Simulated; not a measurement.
# BaS3, r2SCAN: a self-consistent calculation at fixed positions

Program: an electronic-structure code (development build), plane waves with its own PAW datasets. The system is an isolated atom, molecule or cluster in a periodic box.

## Input

Lengths are in Å, energies in eV and positions fractional. Keys for the starting density, mixing and convergence are left out.

```yaml
crystal:
  lattice:
    - [11.176093, 0.0, 0.0]
    - [0.0, 10.277718, 0.0]
    - [0.0, 0.0, 11.847113]
  atoms:
    - { symbol: Ba, position: [0.502339557, 0.463222716, 0.542620769] }
    - { symbol: S, position: [0.482607123, 0.345954739, 0.300125895] }
    - { symbol: S, position: [0.318145659, 0.654045261, 0.620870971] }
    - { symbol: S, position: [0.681854341, 0.369520552, 0.699874105] }
kpoints:
  mp_grid: { grid: [1, 1, 1], shift: [0.0, 0.0, 0.0] }
magnetization:
  spin_polarized: false
scf:
  occupations: { method: gaussian, width: 0.121 }
  lower_state_search: "off"
hamiltonian:
  pseudopotentials: { kind: paw }
  xc: r2scan
basis:
  ecutwfc: 500
```

## Result

- Free energy: -8677.1399 eV per cell, -2169.2850 eV per atom (its zero depends on the PAW datasets)
- Energy extrapolated to zero smearing: -8676.9752 eV per cell
- Valence electrons: 28
- k-points at the start of the run: 1
- Spin: not polarised

Electrons near each atom are the smooth valence density's integral over a sphere (radii in Å: Ba 1.40, S 1.32). The spheres may overlap, only waves up to 11 Å⁻¹ are summed, and the values aren't ionic charges.

| Atom | Electrons |
|---|---|
| Ba 1 | 7.34 |
| S 2 | 4.89 |
| S 3 | 4.92 |
| S 4 | 4.94 |

Long-wave Fourier components of the smooth valence density, as its integral over the cell times exp(-iG·r), in electrons:

| h k l | d, Å | Re | Im |
|---|---|---|---|
| 0 0 1 | 11.847 | -16.2 | 6.36 |
| 1 0 0 | 11.176 | -19.2 | -0.52 |
| 0 1 0 | 10.278 | -18.7 | -6.16 |
| 1 0 1 | 8.130 | 9.75 | 1.53 |
| 1 0 -1 | 8.130 | 13.7 | 2.84 |
| 0 1 1 | 7.763 | 8.58 | -3.66 |
| 0 1 -1 | 7.763 | 14.8 | 5.90 |
| 1 1 0 | 7.565 | 20.7 | 5.69 |
| 1 -1 0 | 7.565 | 6.14 | -6.35 |
| 1 1 1 | 6.376 | -8.01 | 4.61 |
| 1 1 -1 | 6.376 | -17.7 | -10.8 |
| 1 -1 1 | 6.376 | -6.98 | -3.82 |
| 1 -1 -1 | 6.376 | -3.49 | 6.18 |
| 0 0 2 | 5.924 | -1.77 | -8.55 |

This state isn't known to be the ground state.
